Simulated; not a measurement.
# C3OF8, a composed functional: a self-consistent calculation at fixed positions

Program: an electronic-structure code (development build), plane waves with its own PAW datasets. The system is an isolated atom, molecule or cluster in a periodic box.

## Input

Lengths are in Å, energies in eV and positions fractional. Keys for the starting density, mixing and convergence are left out.

```yaml
crystal:
  lattice:
    - [13.709229, 0.0, 0.0]
    - [0.0, 13.192373, 0.0]
    - [0.0, 0.0, 13.853451]
  atoms:
    - { symbol: C, position: [0.550677581, 0.535861733, 0.422046622] }
    - { symbol: C, position: [0.473702425, 0.542854948, 0.501267237] }
    - { symbol: C, position: [0.45245396, 0.439809707, 0.546083975] }
    - { symbol: O, position: [0.362667748, 0.400306169, 0.509914359] }
    - { symbol: F, position: [0.637332252, 0.514917445, 0.461385848] }
    - { symbol: F, position: [0.523999017, 0.463964406, 0.358892195] }
    - { symbol: F, position: [0.557592624, 0.623123515, 0.373515604] }
    - { symbol: F, position: [0.392082028, 0.581933611, 0.460797455] }
    - { symbol: F, position: [0.504294816, 0.60922065, 0.565766513] }
    - { symbol: F, position: [0.520267207, 0.378247328, 0.530067517] }
    - { symbol: F, position: [0.440342463, 0.452406532, 0.641107805] }
    - { symbol: F, position: [0.371894164, 0.376876485, 0.423582019] }
kpoints:
  mp_grid: { grid: [1, 1, 1], shift: [0.0, 0.0, 0.0] }
magnetization:
  spin_polarized: false
scf:
  occupations: { method: gaussian, width: 0.0161 }
  lower_state_search: "off"
hamiltonian:
  pseudopotentials: { kind: paw }
  xc: { exchange: pbe, correlation: pbe }
basis:
  ecutwfc: 420
```

## Result

- Free energy: -7776.9405 eV per cell, -648.0784 eV per atom (its zero depends on the PAW datasets)
- Energy extrapolated to zero smearing: -7776.9405 eV per cell
- Valence electrons: 74
- k-points at the start of the run: 1
- Spin: not polarised

Electrons near each atom are the smooth valence density's integral over a sphere (radii in Å: C 1.06, O 0.95, F 0.96). The spheres may overlap, only waves up to 11 Å⁻¹ are summed, and the values aren't ionic charges.

| Atom | Electrons |
|---|---|
| C 1 | 5.83 |
| C 2 | 5.52 |
| C 3 | 5.99 |
| O 4 | 6.22 |
| F 5 | 6.86 |
| F 6 | 6.86 |
| F 7 | 6.86 |
| F 8 | 6.85 |
| F 9 | 6.88 |
| F 10 | 6.97 |
| F 11 | 6.86 |
| F 12 | 7.04 |

Long-wave Fourier components of the smooth valence density, as its integral over the cell times exp(-iG·r), in electrons:

| h k l | d, Å | Re | Im |
|---|---|---|---|
| 0 0 1 | 13.854 | -63.0 | -7.72 |
| 1 0 0 | 13.709 | -63.0 | -7.11 |
| 0 1 0 | 13.192 | -62.1 | -2.90 |
| 1 0 1 | 9.745 | 56.4 | 12.5 |
| 1 0 -1 | 9.745 | 49.8 | 0.97 |
| 0 1 1 | 9.554 | 55.3 | 9.13 |
| 0 1 -1 | 9.554 | 50.0 | -3.38 |
| 1 1 0 | 9.506 | 46.3 | 6.30 |
| 1 -1 0 | 9.506 | 59.5 | 3.75 |
| 1 1 1 | 7.838 | -44.9 | -9.28 |
| 1 1 -1 | 7.838 | -32.9 | -2.86 |
| 1 -1 1 | 7.838 | -50.5 | -9.55 |
| 1 -1 -1 | 7.838 | -49.0 | 2.95 |
| 0 0 2 | 6.927 | 37.2 | 11.2 |

This state isn't known to be the ground state.
